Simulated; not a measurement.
# Na2Sb2O6, PBE: a self-consistent calculation at fixed positions

Program: an electronic-structure code (development build), plane waves with its own PAW datasets. The cell is strained, with displaced atoms. It was generated, and needn't be a real material. It carries a charge of -2 e.

## Input

Lengths are in Å, energies in eV and positions fractional. Keys for the starting density, mixing and convergence are left out.

```yaml
crystal:
  lattice:
    - [2.659525, 4.611325, 0.006305]
    - [-2.663447, 4.61359, 0.003186]
    - [0.004433, -3.069479, 5.32778]
  atoms:
    - { symbol: Na, position: [0.604042, 0.656836, 0.960681] }
    - { symbol: Na, position: [0.328516, 0.365106, 0.07482] }
    - { symbol: Sb, position: [0.835208, 0.853275, 0.500225] }
    - { symbol: Sb, position: [0.21177, 0.149207, 0.486245] }
    - { symbol: O, position: [0.837097, 0.00691, 0.314138] }
    - { symbol: O, position: [0.444668, 0.780089, 0.293484] }
    - { symbol: O, position: [0.045033, 0.430896, 0.308098] }
    - { symbol: O, position: [0.21131, 0.972351, 0.714649] }
    - { symbol: O, position: [0.565277, 0.176395, 0.701236] }
    - { symbol: O, position: [0.950848, 0.524031, 0.701071] }
kpoints:
  mp_grid: { grid: [4, 4, 4], shift: [0.0, 0.5, 0.5] }
magnetization:
  spin_polarized: false
scf:
  occupations: { method: methfessel_paxton, width: 0.0578 }
  lower_state_search: "off"
hamiltonian:
  pseudopotentials: { kind: paw }
  xc: pbe
total_charge: -2
basis:
  ecutwfc: 420
```

## Result

- Free energy: -19323.0727 eV per cell, -1932.3073 eV per atom (its zero depends on the PAW datasets)
- Energy extrapolated to zero smearing: -19323.0727 eV per cell
- Valence electrons: 86
- k-points at the start of the run: 32
- Spin: not polarised

Electrons near each atom are the smooth valence density's integral over a sphere (radii in Å: Na 1.40, Sb 1.40, O 0.95). The spheres may overlap, only waves up to 11 Å⁻¹ are summed, and the values aren't ionic charges.

| Atom | Electrons |
|---|---|
| Na 1 | 8.51 |
| Na 2 | 8.50 |
| Sb 3 | 14.77 |
| Sb 4 | 14.66 |
| O 5 | 6.03 |
| O 6 | 5.89 |
| O 7 | 5.90 |
| O 8 | 5.81 |
| O 9 | 5.97 |
| O 10 | 5.73 |

Long-wave Fourier components of the smooth valence density, as the integral over the cell of the density times exp(-iG·r), in electrons:

| h k l | d, Å | Re | Im |
|---|---|---|---|
| 0 0 1 | 5.331 | -19.8 | -2.16 |
| 0 1 0 | 4.432 | 8.05 | 0.37 |
| 1 0 0 | 4.431 | 3.34 | -3.47 |
| 1 1 -1 | 4.429 | 7.20 | -2.94 |
| 1 1 0 | 3.999 | -18.7 | -0.77 |
| 0 1 -1 | 3.995 | -22.5 | -0.15 |
| 1 0 -1 | 3.990 | -16.1 | -0.10 |
| 1 0 1 | 3.023 | -18.4 | -2.02 |
| 0 1 1 | 3.021 | -18.3 | 2.80 |
| 1 1 -2 | 3.018 | -17.4 | -0.09 |
| 0 0 2 | 2.666 | 4.83 | 0.58 |
| 1 2 -1 | 2.664 | 15.2 | -3.02 |
| 2 1 -1 | 2.662 | 15.3 | 0.74 |
| 1 -1 0 | 2.662 | 17.4 | 2.67 |

This state isn't known to be the ground state.
